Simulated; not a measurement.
# Re4Se8, a composed functional: a self-consistent calculation at fixed positions

Program: an electronic-structure code (development build), plane waves with its own PAW datasets. The cell is disordered. It was generated, and needn't be a real material.

## Input

Lengths are in Å, energies in eV and positions fractional. Keys for the starting density, mixing and convergence are left out.

```yaml
crystal:
  lattice:
    - [6.444754, -0.198255, -0.014277]
    - [1.044975, 7.166961, 0.14239]
    - [-0.559569, 0.875558, 5.688432]
  atoms:
    - { symbol: Re, position: [0.201583, 0.259992, 0.768237] }
    - { symbol: Re, position: [0.197218, 0.933147, 0.162264] }
    - { symbol: Re, position: [0.023415, 0.550896, 0.039595] }
    - { symbol: Re, position: [0.936885, 0.853849, 0.601956] }
    - { symbol: Se, position: [0.60441, 0.203425, 0.058944] }
    - { symbol: Se, position: [0.945939, 0.220713, 0.340869] }
    - { symbol: Se, position: [0.435683, 0.948064, 0.61059] }
    - { symbol: Se, position: [0.33347, 0.283807, 0.322484] }
    - { symbol: Se, position: [0.483265, 0.60322, 0.101107] }
    - { symbol: Se, position: [0.756623, 0.851822, 0.128301] }
    - { symbol: Se, position: [0.305878, 0.601909, 0.507973] }
    - { symbol: Se, position: [0.668012, 0.267227, 0.627302] }
kpoints:
  mp_grid: { grid: [3, 3, 3], shift: [0.0, 0.5, 0.0] }
magnetization:
  spin_polarized: false
scf:
  occupations: { method: fermi_dirac, width: 0.0129 }
  lower_state_search: "off"
hamiltonian:
  pseudopotentials: { kind: paw }
  xc: { exchange: r2scan, correlation: pbe }
basis:
  ecutwfc: 500
```

## Result

- Free energy: -87315.8821 eV per cell, -7276.3235 eV per atom (its zero depends on the PAW datasets)
- Energy extrapolated to zero smearing: -87315.8785 eV per cell
- Valence electrons: 188
- k-points at the start of the run: 14
- Spin: not polarised

Electrons near each atom are the smooth valence density's integral over a sphere (radii in Å: Re 1.40, Se 1.40). The spheres may overlap, only waves up to 11 Å⁻¹ are summed, and the values aren't ionic charges.

| Atom | Electrons |
|---|---|
| Re 1 | 13.12 |
| Re 2 | 13.07 |
| Re 3 | 13.09 |
| Re 4 | 12.98 |
| Se 5 | 15.09 |
| Se 6 | 15.09 |
| Se 7 | 14.85 |
| Se 8 | 15.19 |
| Se 9 | 14.87 |
| Se 10 | 14.92 |
| Se 11 | 14.90 |
| Se 12 | 14.94 |

Long-wave Fourier components of the smooth valence density, as its integral over the cell times exp(-iG·r), in electrons:

| h k l | d, Å | Re | Im |
|---|---|---|---|
| 0 1 0 | 7.094 | 8.13 | -16.4 |
| 1 0 0 | 6.357 | -11.4 | -14.0 |
| 0 0 1 | 5.669 | -4.23 | -22.0 |
| 1 1 0 | 5.079 | 5.52 | 20.6 |
| 0 1 1 | 4.846 | -6.00 | 13.5 |
| 1 0 -1 | 4.517 | 0.00 | 16.9 |
| 1 -1 0 | 4.451 | 0.80 | 6.97 |
| 0 1 -1 | 4.103 | -9.50 | 6.42 |
| 1 0 1 | 3.993 | -1.16 | 11.9 |
| 1 -1 -1 | 3.882 | -5.15 | 7.03 |
| 1 1 1 | 3.826 | -15.5 | -5.28 |
| 1 1 -1 | 3.742 | -9.98 | 8.80 |
| 0 2 0 | 3.547 | -28.7 | 3.99 |
| 1 2 0 | 3.288 | -9.57 | -7.95 |

This state isn't known to be the ground state.
